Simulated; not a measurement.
# Mo2Se8, r2SCAN: a self-consistent calculation at fixed positions

Program: an electronic-structure code (development build), plane waves with its own PAW datasets. The cell is a known structure type with other elements put in, at an estimated volume. It was generated, and needn't be a real material.

## Input

Lengths are in Å, energies in eV and positions fractional. Keys for the starting density, mixing and convergence are left out.

```yaml
crystal:
  lattice:
    - [5.877542, 0.0, 0.0]
    - [2.938771, -6.161297, 0.0]
    - [2.269508, 0.0, -6.025161]
  atoms:
    - { symbol: Mo, position: [0.06241, 0.87518, 0.75] }
    - { symbol: Mo, position: [0.93759, 0.12482, 0.25] }
    - { symbol: Se, position: [0.36236, 0.82282, 0.32203] }
    - { symbol: Se, position: [0.81482, 0.82282, 0.17797] }
    - { symbol: Se, position: [0.63764, 0.17718, 0.67797] }
    - { symbol: Se, position: [0.18518, 0.17718, 0.82203] }
    - { symbol: Se, position: [0.49503, 0.5577, 0.81004] }
    - { symbol: Se, position: [0.94727, 0.5577, 0.68996] }
    - { symbol: Se, position: [0.50497, 0.4423, 0.18996] }
    - { symbol: Se, position: [0.05273, 0.4423, 0.31004] }
kpoints:
  mp_grid: { grid: [4, 3, 3], shift: [0.0, 0.5, 0.5] }
magnetization:
  spin_polarized: false
scf:
  occupations: { method: fermi_dirac, width: 0.0392 }
  lower_state_search: "off"
hamiltonian:
  pseudopotentials: { kind: paw }
  xc: r2scan
basis:
  ecutwfc: 500
```

## Result

- Free energy: -53756.5446 eV per cell, -5375.6545 eV per atom (its zero depends on the PAW datasets)
- Energy extrapolated to zero smearing: -53756.5189 eV per cell
- Valence electrons: 156
- k-points at the start of the run: 19
- Spin: not polarised

Electrons near each atom are the smooth valence density's integral over a sphere (radii in Å: Mo 1.40, Se 1.40). The spheres may overlap, only waves up to 11 Å⁻¹ are summed, and the values aren't ionic charges.

| Atom | Electrons |
|---|---|
| Mo 1 | 12.47 |
| Mo 2 | 12.47 |
| Se 3 | 15.10 |
| Se 4 | 15.10 |
| Se 5 | 15.10 |
| Se 6 | 15.10 |
| Se 7 | 15.09 |
| Se 8 | 15.09 |
| Se 9 | 15.09 |
| Se 10 | 15.09 |

Long-wave Fourier components of the smooth valence density, as its integral over the cell times exp(-iG·r), in electrons:

| h k l | d, Å | Re | Im |
|---|---|---|---|
| 0 1 0 | 6.161 | -11.3 | 0.00 |
| 1 0 0 | 5.023 | 12.1 | 0.00 |
| 1 1 0 | 5.023 | 12.1 | 0.00 |
| 1 0 1 | 4.667 | -2.22 | 0.00 |
| 1 1 1 | 4.667 | 2.22 | 0.00 |
| 0 1 1 | 4.308 | 10.3 | 0.00 |
| 0 1 -1 | 4.308 | -10.3 | 0.00 |
| 1 0 -1 | 3.362 | -9.42 | 0.00 |
| 1 1 -1 | 3.362 | 9.43 | 0.00 |
| 1 2 0 | 3.291 | 10.5 | 0.00 |
| 1 -1 0 | 3.291 | 10.6 | 0.00 |
| 1 2 1 | 3.185 | -59.6 | 0.00 |
| 1 -1 1 | 3.185 | 59.6 | 0.00 |
| 0 2 0 | 3.081 | 6.00 | 0.00 |

This state isn't known to be the ground state.
